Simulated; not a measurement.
# Cu2Si2Be, r2SCAN: a self-consistent calculation at fixed positions

Program: an electronic-structure code (development build), plane waves with its own PAW datasets. The cell is a known structure type with other elements put in, at an estimated volume. It was generated, and needn't be a real material.

## Input

Lengths are in Å, energies in eV and positions fractional. Keys for the starting density, mixing and convergence are left out.

```yaml
crystal:
  lattice:
    - [0.0, 3.544748, 0.0]
    - [3.544748, 0.0, 0.0]
    - [1.772374, 1.772374, -4.515894]
  atoms:
    - { symbol: Cu, position: [0.75, 0.25, 0.5] }
    - { symbol: Cu, position: [0.25, 0.75, 0.5] }
    - { symbol: Si, position: [0.368, 0.368, 0.264] }
    - { symbol: Si, position: [0.632, 0.632, 0.736] }
    - { symbol: Be, position: [0.0, 0.0, 0.0] }
kpoints:
  mp_grid: { grid: [6, 6, 4], shift: [0.5, 0.5, 0.0] }
magnetization:
  spin_polarized: false
scf:
  occupations: { method: fermi_dirac }
  lower_state_search: "off"
hamiltonian:
  pseudopotentials: { kind: paw }
  xc: r2scan
basis:
  ecutwfc: 500
```

## Result

- Free energy: -14628.7631 eV per cell, -2925.7526 eV per atom (its zero depends on the PAW datasets)
- Energy extrapolated to zero smearing: -14628.7430 eV per cell
- Valence electrons: 48
- k-points at the start of the run: 45
- Spin: not polarised

Electrons near each atom are the smooth valence density's integral over a sphere (radii in Å: Cu 1.40, Si 1.40, Be 1.31). The spheres may overlap, only waves up to 11 Å⁻¹ are summed, and the values aren't ionic charges.

| Atom | Electrons |
|---|---|
| Cu 1 | 19.98 |
| Cu 2 | 19.98 |
| Si 3 | 4.68 |
| Si 4 | 4.68 |
| Be 5 | 1.35 |

Long-wave Fourier components of the smooth valence density, as its integral over the cell times exp(-iG·r), in electrons:

| h k l | d, Å | Re | Im |
|---|---|---|---|
| 0 0 1 | 4.516 | -32.8 | 0.00 |
| 0 1 0 | 3.300 | -1.36 | 0.00 |
| 0 1 1 | 3.300 | -1.35 | 0.00 |
| 1 0 0 | 3.300 | -1.36 | 0.00 |
| 1 0 1 | 3.300 | -1.35 | 0.00 |
| 1 1 1 | 2.506 | -25.2 | 0.00 |
| 1 -1 0 | 2.506 | -25.2 | 0.00 |
| 0 1 2 | 2.295 | 0.60 | 0.00 |
| 0 1 -1 | 2.295 | 0.60 | 0.00 |
| 1 0 2 | 2.295 | 0.60 | 0.00 |
| 1 0 -1 | 2.295 | 0.60 | 0.00 |
| 0 0 2 | 2.258 | 24.3 | 0.00 |
| 1 1 0 | 2.192 | 24.2 | 0.00 |
| 1 1 2 | 2.192 | 24.2 | 0.00 |

This state isn't known to be the ground state.
